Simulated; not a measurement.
# Zn4P6Ca4Cu2, a composed functional: a self-consistent calculation at fixed positions

Program: an electronic-structure code (development build), plane waves with its own PAW datasets. The cell is strained, with displaced atoms. It was generated, and needn't be a real material.

## Input

Lengths are in Å, energies in eV and positions fractional. Keys for the starting density, mixing and convergence are left out.

```yaml
crystal:
  lattice:
    - [1.986605, 3.398551, 0.140304]
    - [-2.025924, 3.421253, 0.117417]
    - [0.121367, 0.78904, 20.779307]
  atoms:
    - { symbol: Zn, position: [0.301402, 0.342703, 0.548638] }
    - { symbol: Zn, position: [0.674152, 0.683775, 0.03543] }
    - { symbol: Zn, position: [0.358997, 0.348596, 0.95237] }
    - { symbol: Zn, position: [0.670882, 0.682147, 0.453418] }
    - { symbol: P, position: [0.36731, 0.336699, 0.74989] }
    - { symbol: P, position: [0.651265, 0.672315, 0.247204] }
    - { symbol: Ca, position: [0.981815, 0.982762, 0.658787] }
    - { symbol: Ca, position: [0.984525, 0.016323, 0.16282] }
    - { symbol: Ca, position: [0.980626, 0.035453, 0.839996] }
    - { symbol: Ca, position: [0.994076, 0.021897, 0.347539] }
    - { symbol: P, position: [0.348816, 0.342432, 0.069714] }
    - { symbol: P, position: [0.665687, 0.688648, 0.570445] }
    - { symbol: P, position: [0.347619, 0.35137, 0.42071] }
    - { symbol: P, position: [0.652991, 0.673925, 0.926946] }
    - { symbol: Cu, position: [0.276277, 0.343096, 0.247379] }
    - { symbol: Cu, position: [0.669875, 0.651717, 0.753258] }
kpoints:
  mp_grid: { grid: [5, 5, 1], shift: [0.5, 0.0, 0.5] }
magnetization:
  spin_polarized: false
scf:
  occupations: { method: fermi_dirac, width: 0.0505 }
  lower_state_search: "off"
hamiltonian:
  pseudopotentials: { kind: paw }
  xc: { exchange: { b88: 0.3, slater: 0.7 }, correlation: vwn5 }
basis:
  ecutwfc: 420
```

## Result

- Free energy: -37932.9213 eV per cell, -2370.8076 eV per atom (its zero depends on the PAW datasets)
- Energy extrapolated to zero smearing: -37932.9178 eV per cell
- Valence electrons: 156
- k-points at the start of the run: 13
- Spin: not polarised

Electrons near each atom are the smooth valence density's integral over a sphere (radii in Å: Zn 1.40, P 1.39, Ca 1.40, Cu 1.40). The spheres may overlap, only waves up to 11 Å⁻¹ are summed, and the values aren't ionic charges.

| Atom | Electrons |
|---|---|
| Zn 1 | 11.56 |
| Zn 2 | 11.60 |
| Zn 3 | 11.65 |
| Zn 4 | 11.53 |
| P 5 | 4.90 |
| P 6 | 4.85 |
| Ca 7 | 8.58 |
| Ca 8 | 8.55 |
| Ca 9 | 8.59 |
| Ca 10 | 8.62 |
| P 11 | 4.70 |
| P 12 | 4.81 |
| P 13 | 4.75 |
| P 14 | 4.91 |
| Cu 15 | 18.93 |
| Cu 16 | 18.96 |

Long-wave Fourier components of the smooth valence density, as its integral over the cell times exp(-iG·r), in electrons:

| h k l | d, Å | Re | Im |
|---|---|---|---|
| 0 0 1 | 20.734 | 0.54 | 0.99 |
| 0 0 2 | 10.367 | -11.3 | 2.11 |
| 0 0 3 | 6.911 | -0.18 | 1.43 |
| 0 0 4 | 5.183 | 34.9 | 2.28 |
| 0 0 5 | 4.147 | 9.76 | 1.37 |
| 0 1 0 | 3.474 | -17.5 | -0.42 |
| 0 0 6 | 3.456 | -24.6 | -2.86 |
| 0 1 1 | 3.443 | -18.1 | -2.08 |
| 1 0 0 | 3.438 | -10.5 | 1.36 |
| 1 0 1 | 3.419 | -23.8 | -3.55 |
| 0 1 -1 | 3.411 | 15.8 | 0.60 |
| 1 1 0 | 3.402 | -18.1 | -1.07 |
| 1 1 1 | 3.399 | 16.4 | 5.46 |
| 1 0 -1 | 3.365 | 16.8 | 7.15 |

This state isn't known to be the ground state.
